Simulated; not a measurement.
# Li2Mn4O8, r2SCAN: a self-consistent calculation at fixed positions

Program: an electronic-structure code (development build), plane waves with its own PAW datasets. The cell matches entry 1513962 of the Crystallography Open Database, at 1.013 times its volume per atom.

## Input

Lengths are in Å, energies in eV and positions fractional. Keys for the starting density, mixing and convergence are left out.

```yaml
crystal:
  lattice:
    - [0.0, 4.14059659, 4.14059659]
    - [4.14059659, 0.0, 4.14059659]
    - [4.14059659, 4.14059659, 0.0]
  atoms:
    - { symbol: Li, position: [0.125, 0.125, 0.125] }
    - { symbol: Li, position: [0.875, 0.875, 0.875] }
    - { symbol: Mn, position: [0.5, 0.5, 0.5] }
    - { symbol: Mn, position: [0.0, 0.5, 0.5] }
    - { symbol: Mn, position: [0.5, 0.5, 0.0] }
    - { symbol: Mn, position: [0.5, 0.0, 0.5] }
    - { symbol: O, position: [0.261, 0.261, 0.261] }
    - { symbol: O, position: [0.283, 0.739, 0.739] }
    - { symbol: O, position: [0.261, 0.261, 0.717] }
    - { symbol: O, position: [0.739, 0.283, 0.739] }
    - { symbol: O, position: [0.717, 0.261, 0.261] }
    - { symbol: O, position: [0.739, 0.739, 0.739] }
    - { symbol: O, position: [0.261, 0.717, 0.261] }
    - { symbol: O, position: [0.739, 0.739, 0.283] }
kpoints:
  mp_grid: { grid: [4, 4, 4], shift: [0.0, 0.0, 0.0] }
magnetization:
  spin_polarized: false
scf:
  occupations: { method: fermi_dirac }
  lower_state_search: "off"
hamiltonian:
  pseudopotentials: { kind: paw }
  xc: r2scan
basis:
  ecutwfc: 500
```

## Result

- Free energy: -20575.9695 eV per cell, -1469.7121 eV per atom (its zero depends on the PAW datasets)
- Energy extrapolated to zero smearing: -20575.5565 eV per cell
- Valence electrons: 114
- k-points at the start of the run: 8
- Spin: not polarised

Electrons near each atom are the smooth valence density's integral over a sphere (radii in Å: Li 1.40, Mn 1.40, O 0.95). The spheres may overlap, only waves up to 11 Å⁻¹ are summed, and the values aren't ionic charges.

| Atom | Electrons |
|---|---|
| Li 1 | 3.60 |
| Li 2 | 3.60 |
| Mn 3 | 15.22 |
| Mn 4 | 15.22 |
| Mn 5 | 15.22 |
| Mn 6 | 15.22 |
| O 7 | 5.69 |
| O 8 | 5.69 |
| O 9 | 5.69 |
| O 10 | 5.69 |
| O 11 | 5.69 |
| O 12 | 5.69 |
| O 13 | 5.69 |
| O 14 | 5.69 |

Long-wave Fourier components of the smooth valence density, as its integral over the cell times exp(-iG·r), in electrons:

| h k l | d, Å | Re | Im |
|---|---|---|---|
| 0 0 1 | 4.781 | -26.2 | 0.00 |
| 0 1 0 | 4.781 | -26.2 | 0.00 |
| 1 0 0 | 4.781 | -26.2 | 0.00 |
| 1 1 1 | 4.781 | 26.2 | 0.00 |
| 0 1 -1 | 2.928 | 4.40 | 0.00 |
| 1 0 -1 | 2.928 | 4.40 | 0.00 |
| 1 1 2 | 2.928 | -4.40 | 0.00 |
| 1 2 1 | 2.928 | -4.40 | 0.00 |
| 1 -1 0 | 2.928 | 4.40 | 0.00 |
| 2 1 1 | 2.928 | -4.40 | 0.00 |
| 0 1 2 | 2.497 | -19.4 | 0.00 |
| 0 2 1 | 2.497 | -19.4 | 0.00 |
| 1 0 2 | 2.497 | -19.4 | 0.00 |
| 1 1 -1 | 2.497 | 19.4 | 0.00 |

This state isn't known to be the ground state.
